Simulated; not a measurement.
# Zr4O4S4, r2SCAN: a self-consistent calculation at fixed positions

Program: an electronic-structure code (development build), plane waves with its own PAW datasets. The cell is strained, with displaced atoms. It was generated, and needn't be a real material.

## Input

Lengths are in Å, energies in eV and positions fractional. Keys for the starting density, mixing and convergence are left out.

```yaml
crystal:
  lattice:
    - [5.659627, -0.009055, -0.144285]
    - [-0.009055, 5.919282, -0.045018]
    - [-0.144285, -0.045018, 5.69027]
  atoms:
    - { symbol: Zr, position: [0.266581, 0.284314, 0.308242] }
    - { symbol: Zr, position: [0.195721, 0.697155, 0.80324] }
    - { symbol: Zr, position: [0.8015, 0.17439, 0.657981] }
    - { symbol: Zr, position: [0.65414, 0.772957, 0.199744] }
    - { symbol: O, position: [0.9002, 0.971835, 0.934201] }
    - { symbol: O, position: [0.521403, 0.053962, 0.403019] }
    - { symbol: O, position: [0.48116, 0.525749, 0.063603] }
    - { symbol: O, position: [0.0836, 0.433768, 0.567164] }
    - { symbol: S, position: [0.574555, 0.604223, 0.540261] }
    - { symbol: S, position: [0.90825, 0.381982, 0.077767] }
    - { symbol: S, position: [0.140457, 0.924295, 0.40111] }
    - { symbol: S, position: [0.448912, 0.053817, 0.9821] }
kpoints:
  mp_grid: { grid: [3, 3, 3], shift: [0.0, 0.5, 0.0] }
magnetization:
  spin_polarized: false
scf:
  occupations: { method: fermi_dirac, width: 0.0301 }
  lower_state_search: "off"
hamiltonian:
  pseudopotentials: { kind: paw }
  xc: r2scan
basis:
  ecutwfc: 500
```

## Result

- Free energy: -22693.1814 eV per cell, -1891.0985 eV per atom (its zero depends on the PAW datasets)
- Energy extrapolated to zero smearing: -22693.1814 eV per cell
- Valence electrons: 96
- k-points at the start of the run: 14
- Spin: not polarised

Electrons near each atom are the smooth valence density's integral over a sphere (radii in Å: Zr 1.40, O 0.95, S 1.32). The spheres may overlap, only waves up to 11 Å⁻¹ are summed, and the values aren't ionic charges.

| Atom | Electrons |
|---|---|
| Zr 1 | 10.36 |
| Zr 2 | 9.73 |
| Zr 3 | 9.87 |
| Zr 4 | 10.54 |
| O 5 | 5.66 |
| O 6 | 5.80 |
| O 7 | 5.76 |
| O 8 | 5.77 |
| S 9 | 5.60 |
| S 10 | 5.47 |
| S 11 | 5.55 |
| S 12 | 5.61 |

Long-wave Fourier components of the smooth valence density, as the integral over the cell of the density times exp(-iG·r), in electrons:

| h k l | d, Å | Re | Im |
|---|---|---|---|
| 0 1 0 | 5.919 | 2.25 | -1.31 |
| 0 0 1 | 5.684 | -1.36 | -5.23 |
| 1 0 0 | 5.654 | -3.73 | -1.39 |
| 0 1 -1 | 4.132 | 1.58 | 9.30 |
| 1 0 -1 | 4.115 | -0.39 | -9.78 |
| 1 -1 0 | 4.096 | -0.33 | 13.6 |
| 1 1 0 | 4.081 | -1.42 | 2.43 |
| 0 1 1 | 4.068 | -1.89 | 8.07 |
| 1 0 1 | 3.910 | -3.10 | 17.1 |
| 1 1 -1 | 3.392 | 13.6 | -19.6 |
| 1 -1 -1 | 3.365 | 8.13 | 17.2 |
| 1 -1 1 | 3.283 | 2.58 | -17.8 |
| 1 1 1 | 3.243 | -0.71 | 20.5 |
| 0 2 0 | 2.959 | 1.05 | -2.96 |

This state isn't known to be the ground state.
